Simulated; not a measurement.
# Tm2Cs2S6Zn2, PBE: a self-consistent calculation at fixed positions

Program: an electronic-structure code (development build), plane waves with its own PAW datasets. The cell is a known structure type with other elements put in, then strained and with its atoms displaced. It was generated, and needn't be a real material.

## Input

Lengths are in Å, energies in eV and positions fractional. Keys for the starting density, mixing and convergence are left out.

```yaml
crystal:
  lattice:
    - [3.960732, -0.004278, -0.004716]
    - [1.988614, -7.684223, -0.011199]
    - [0.01243, -0.012088, -10.473557]
  atoms:
    - { symbol: Tm, position: [0.991733, 0.9862, 0.027467] }
    - { symbol: Tm, position: [0.035946, 0.955653, 0.505649] }
    - { symbol: Cs, position: [0.751973, 0.558287, 0.747133] }
    - { symbol: Cs, position: [0.206499, 0.496378, 0.232132] }
    - { symbol: S, position: [0.400721, 0.241368, 0.897961] }
    - { symbol: S, position: [0.673708, 0.783421, 0.427208] }
    - { symbol: S, position: [0.71471, 0.748645, 0.0621] }
    - { symbol: S, position: [0.430727, 0.277064, 0.547764] }
    - { symbol: S, position: [0.083022, 0.883993, 0.760088] }
    - { symbol: S, position: [0.850955, 0.145829, 0.223651] }
    - { symbol: Zn, position: [0.469363, 0.078083, 0.738611] }
    - { symbol: Zn, position: [0.566448, 0.902521, 0.248466] }
kpoints:
  mp_grid: { grid: [5, 3, 2], shift: [0.0, 0.5, 0.0] }
magnetization:
  spin_polarized: false
scf:
  occupations: { method: fermi_dirac }
  lower_state_search: "off"
hamiltonian:
  pseudopotentials: { kind: paw }
  xc: pbe
basis:
  ecutwfc: 420
```

## Result

- Free energy: -49227.4048 eV per cell, -4102.2837 eV per atom (its zero depends on the PAW datasets)
- Energy extrapolated to zero smearing: -49226.9287 eV per cell
- Valence electrons: 124
- k-points at the start of the run: 16
- Spin: not polarised

Electrons near each atom are the smooth valence density's integral over a sphere (radii in Å: Tm 1.40, Cs 1.40, S 1.32, Zn 1.40). The spheres may overlap, only waves up to 11 Å⁻¹ are summed, and the values aren't ionic charges.

| Atom | Electrons |
|---|---|
| Tm 1 | 20.99 |
| Tm 2 | 20.92 |
| Cs 3 | 6.72 |
| Cs 4 | 6.73 |
| S 5 | 5.36 |
| S 6 | 5.65 |
| S 7 | 5.46 |
| S 8 | 5.11 |
| S 9 | 5.38 |
| S 10 | 5.36 |
| Zn 11 | 11.52 |
| Zn 12 | 11.58 |

Long-wave Fourier components of the smooth valence density, as its integral over the cell times exp(-iG·r), in electrons:

| h k l | d, Å | Re | Im |
|---|---|---|---|
| 0 0 1 | 10.473 | 0.33 | -2.47 |
| 0 1 0 | 7.682 | 54.1 | 10.5 |
| 0 1 1 | 6.201 | 10.2 | -4.56 |
| 0 1 -1 | 6.188 | -10.1 | -1.40 |
| 0 0 2 | 5.237 | 7.95 | -9.99 |
| 0 1 2 | 4.332 | 23.3 | -1.71 |
| 0 1 -2 | 4.322 | 22.5 | 11.8 |
| 0 2 0 | 3.841 | 33.8 | 13.1 |
| 1 1 0 | 3.837 | 10.9 | 10.0 |
| 1 0 0 | 3.833 | 14.9 | 3.59 |
| 0 2 1 | 3.609 | 15.0 | -9.09 |
| 1 1 1 | 3.607 | -0.38 | -0.29 |
| 0 2 -1 | 3.603 | -11.0 | -8.14 |
| 1 0 1 | 3.602 | 9.44 | 0.22 |

This state isn't known to be the ground state.
